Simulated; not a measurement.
# P2V2As2, PBEsol: a self-consistent calculation at fixed positions

Program: an electronic-structure code (development build), plane waves with its own PAW datasets. The cell is a known structure type with other elements put in, then strained and with its atoms displaced. It was generated, and needn't be a real material.

## Input

Lengths are in Å, energies in eV and positions fractional. Keys for the starting density, mixing and convergence are left out.

```yaml
crystal:
  lattice:
    - [3.745752, 0.011576, 0.051566]
    - [0.011576, 3.672444, 0.001982]
    - [0.089818, 0.003453, 6.444788]
  atoms:
    - { symbol: P, position: [0.001594, 0.493019, 0.370826] }
    - { symbol: P, position: [0.508411, 0.986992, 0.669592] }
    - { symbol: V, position: [0.013623, 0.000125, 0.017929], spin: 2, spin_axis: [0.45463, 0.00184, 0.89068] }
    - { symbol: V, position: [0.486715, 0.484476, 0.004825], spin: 2, spin_axis: [0.4396, 0.00091, -0.89819] }
    - { symbol: As, position: [0.004341, 0.469078, 0.730028] }
    - { symbol: As, position: [0.515386, 0.992129, 0.277664] }
kpoints:
  mp_grid: { grid: [5, 5, 3], shift: [0.5, 0.5, 0.5] }
magnetization:
  noncollinear: true
  spin_orbit: false
scf:
  occupations: { method: fermi_dirac }
hamiltonian:
  pseudopotentials: { kind: paw }
  xc: pbesol
total_charge: -2
basis:
  ecutwfc: 420
```

## Result

- Free energy: -16844.9753 eV per cell, -2807.4959 eV per atom (its zero depends on the PAW datasets)
- Energy extrapolated to zero smearing: -16844.8810 eV per cell
- Valence electrons: 68
- k-points at the start of the run: 38
- Spin: spinor wavefunctions, with every site's spin moment under 0.01 μB

Electrons near each atom are the smooth valence density's integral over a sphere (radii in Å: P 1.39, V 1.40, As 1.40). The spheres may overlap, only waves up to 11 Å⁻¹ are summed, and the values aren't ionic charges.

| Atom | Electrons |
|---|---|
| P 1 | 4.79 |
| P 2 | 4.76 |
| V 3 | 12.80 |
| V 4 | 12.79 |
| As 5 | 14.70 |
| As 6 | 14.67 |

Long-wave Fourier components of the smooth valence density, as its integral over the cell times exp(-iG·r), in electrons:

| h k l | d, Å | Re | Im |
|---|---|---|---|
| 0 0 1 | 6.443 | 14.5 | -0.99 |
| 1 0 0 | 3.745 | 0.03 | -0.75 |
| 0 1 0 | 3.672 | 0.26 | -2.49 |
| 1 0 1 | 3.277 | 1.09 | 15.1 |
| 0 0 2 | 3.221 | -3.71 | -1.24 |
| 1 0 -1 | 3.199 | -1.04 | -18.4 |
| 0 1 1 | 3.192 | 2.16 | -18.7 |
| 0 1 -1 | 3.189 | -2.39 | 17.2 |
| 1 1 0 | 2.630 | -5.72 | -0.46 |
| 1 -1 0 | 2.614 | -5.35 | 2.83 |
| 1 0 2 | 2.476 | -0.40 | -6.18 |
| 1 1 1 | 2.452 | 19.6 | -0.29 |
| 1 -1 1 | 2.438 | 16.9 | -2.30 |
| 0 1 2 | 2.423 | -0.99 | 2.51 |

This state isn't known to be the ground state.
